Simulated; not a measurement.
# NiNaO2, PBE0: a self-consistent calculation at fixed positions

Program: an electronic-structure code (development build), plane waves with its own PAW datasets. The cell is a known structure type with other elements put in, at an estimated volume. It was generated, and needn't be a real material.

## Input

Lengths are in Å, energies in eV and positions fractional. Keys for the starting density, mixing and convergence are left out.

```yaml
crystal:
  lattice:
    - [1.478958, 2.56163, 0.0]
    - [-1.478958, 2.56163, 0.0]
    - [0.0, -1.70775, 5.387467]
  atoms:
    - { symbol: Ni, position: [0.5, 0.5, 0.5], spin: 2.0 }
    - { symbol: Na, position: [0.0, 0.0, 0.0] }
    - { symbol: O, position: [0.235, 0.235, 0.705] }
    - { symbol: O, position: [0.765, 0.765, 0.295] }
kpoints:
  mp_grid: { grid: [7, 7, 4], shift: [0, 0, 0] }
magnetization:
  spin_polarized: true
scf:
  occupations: { method: fermi_dirac }
hamiltonian:
  pseudopotentials: { kind: paw }
  xc: pbe0
basis:
  ecutwfc: 420
```

## Result

- Free energy: -8458.8382 eV per cell, -2114.7095 eV per atom (its zero depends on the PAW datasets)
- Energy extrapolated to zero smearing: -8458.8344 eV per cell
- Valence electrons: 39
- k-points at the start of the run: 60
- Spin: collinear
- Total spin moment of the cell: about 1.0 μB

Electrons near each atom are the smooth valence density's integral over a sphere (radii in Å: Ni 1.38, Na 1.40, O 0.95). The spheres may overlap, only waves up to 11 Å⁻¹ are summed, and the values aren't ionic charges. The spin moments are the program's own, from other spheres that don't overlap.

| Atom | Electrons | Spin moment, μB |
|---|---|---|
| Ni 1 | 17.82 | 1.28 |
| Na 2 | 8.58 | 0.01 |
| O 3 | 5.64 | -0.16 |
| O 4 | 5.64 | -0.16 |

Long-wave Fourier components of the smooth valence density, as its integral over the cell times exp(-iG·r), in electrons:

| h k l | d, Å | Re | Im |
|---|---|---|---|
| 0 0 1 | 5.388 | -11.3 | 0.00 |
| 0 0 2 | 2.694 | 12.0 | 0.00 |
| 0 1 0 | 2.530 | -5.35 | 0.00 |
| 1 0 0 | 2.530 | -5.35 | 0.00 |
| 1 1 -1 | 2.530 | -5.35 | 0.00 |
| 0 1 -1 | 2.442 | 10.6 | 0.00 |
| 1 0 -1 | 2.442 | 10.6 | 0.00 |
| 1 1 0 | 2.442 | 10.6 | 0.00 |
| 0 1 1 | 2.163 | 22.9 | 0.00 |
| 1 0 1 | 2.163 | 22.9 | 0.00 |
| 1 1 -2 | 2.163 | 22.9 | 0.00 |
| 0 1 -2 | 2.008 | -2.43 | 0.00 |
| 1 0 -2 | 2.008 | -2.43 | 0.00 |
| 1 1 1 | 2.008 | -2.43 | 0.00 |

A later search on this cell and these settings reached a state 29 meV per atom lower, so the state above isn't the ground state.
